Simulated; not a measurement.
# Li2Be2Si2O6, r2SCAN: a self-consistent calculation at fixed positions

Program: an electronic-structure code (development build), plane waves with its own PAW datasets. The cell is a known structure type with other elements put in, then strained and with its atoms displaced. It was generated, and needn't be a real material.

## Input

Lengths are in Å, energies in eV and positions fractional. Keys for the starting density, mixing and convergence are left out.

```yaml
crystal:
  lattice:
    - [4.835741, 0.001497, -0.000481]
    - [2.374655, 4.286395, 0.002799]
    - [1.902826, 1.564162, 5.654131]
  atoms:
    - { symbol: Li, position: [0.731342, 0.148311, 0.153956] }
    - { symbol: Li, position: [0.266639, 0.877325, 0.831505] }
    - { symbol: Be, position: [0.360829, 0.741434, 0.343125] }
    - { symbol: Be, position: [0.658193, 0.272134, 0.652268] }
    - { symbol: Si, position: [0.066931, 0.403061, 0.266372] }
    - { symbol: Si, position: [0.934502, 0.592163, 0.732737] }
    - { symbol: O, position: [0.13946, 0.677328, 0.210304] }
    - { symbol: O, position: [0.882377, 0.31773, 0.777042] }
    - { symbol: O, position: [0.321144, 0.090589, 0.262635] }
    - { symbol: O, position: [0.671802, 0.897537, 0.744052] }
    - { symbol: O, position: [0.255363, 0.569832, 0.665681] }
    - { symbol: O, position: [0.750135, 0.421007, 0.346286] }
kpoints:
  mp_grid: { grid: [4, 4, 3], shift: [0.0, 0.5, 0.0] }
magnetization:
  spin_polarized: false
scf:
  occupations: { method: fermi_dirac }
  lower_state_search: "off"
hamiltonian:
  pseudopotentials: { kind: paw }
  xc: r2scan
basis:
  ecutwfc: 500
```

## Result

- Free energy: -5292.2318 eV per cell, -441.0193 eV per atom (its zero depends on the PAW datasets)
- Energy extrapolated to zero smearing: -5292.2296 eV per cell
- Valence electrons: 54
- k-points at the start of the run: 24
- Spin: not polarised

Electrons near each atom are the smooth valence density's integral over a sphere (radii in Å: Li 1.40, Be 1.31, Si 1.40, O 0.95). The spheres may overlap, only waves up to 11 Å⁻¹ are summed, and the values aren't ionic charges.

| Atom | Electrons |
|---|---|
| Li 1 | 2.99 |
| Li 2 | 3.23 |
| Be 3 | 3.71 |
| Be 4 | 3.57 |
| Si 5 | 9.41 |
| Si 6 | 9.63 |
| O 7 | 6.03 |
| O 8 | 6.11 |
| O 9 | 6.11 |
| O 10 | 6.06 |
| O 11 | 6.07 |
| O 12 | 6.10 |

Long-wave Fourier components of the smooth valence density, as its integral over the cell times exp(-iG·r), in electrons:

| h k l | d, Å | Re | Im |
|---|---|---|---|
| 0 0 1 | 5.653 | -3.56 | 0.43 |
| 1 0 0 | 4.176 | 4.42 | -0.57 |
| 0 1 0 | 4.130 | -5.76 | -0.26 |
| 1 1 1 | 4.004 | -2.24 | -0.07 |
| 0 1 1 | 3.862 | 1.23 | 0.31 |
| 1 1 0 | 3.853 | 0.04 | -1.08 |
| 1 0 1 | 3.645 | -4.41 | -0.14 |
| 1 0 -1 | 3.131 | 7.23 | -0.59 |
| 0 1 -1 | 2.977 | 7.67 | 0.61 |
| 1 1 2 | 2.887 | 17.2 | -0.12 |
| 0 0 2 | 2.827 | -23.7 | -0.15 |
| 1 1 -1 | 2.723 | 0.83 | 1.33 |
| 0 1 2 | 2.692 | 3.80 | 0.36 |
| 1 0 2 | 2.534 | -7.33 | 0.81 |

This state isn't known to be the ground state.
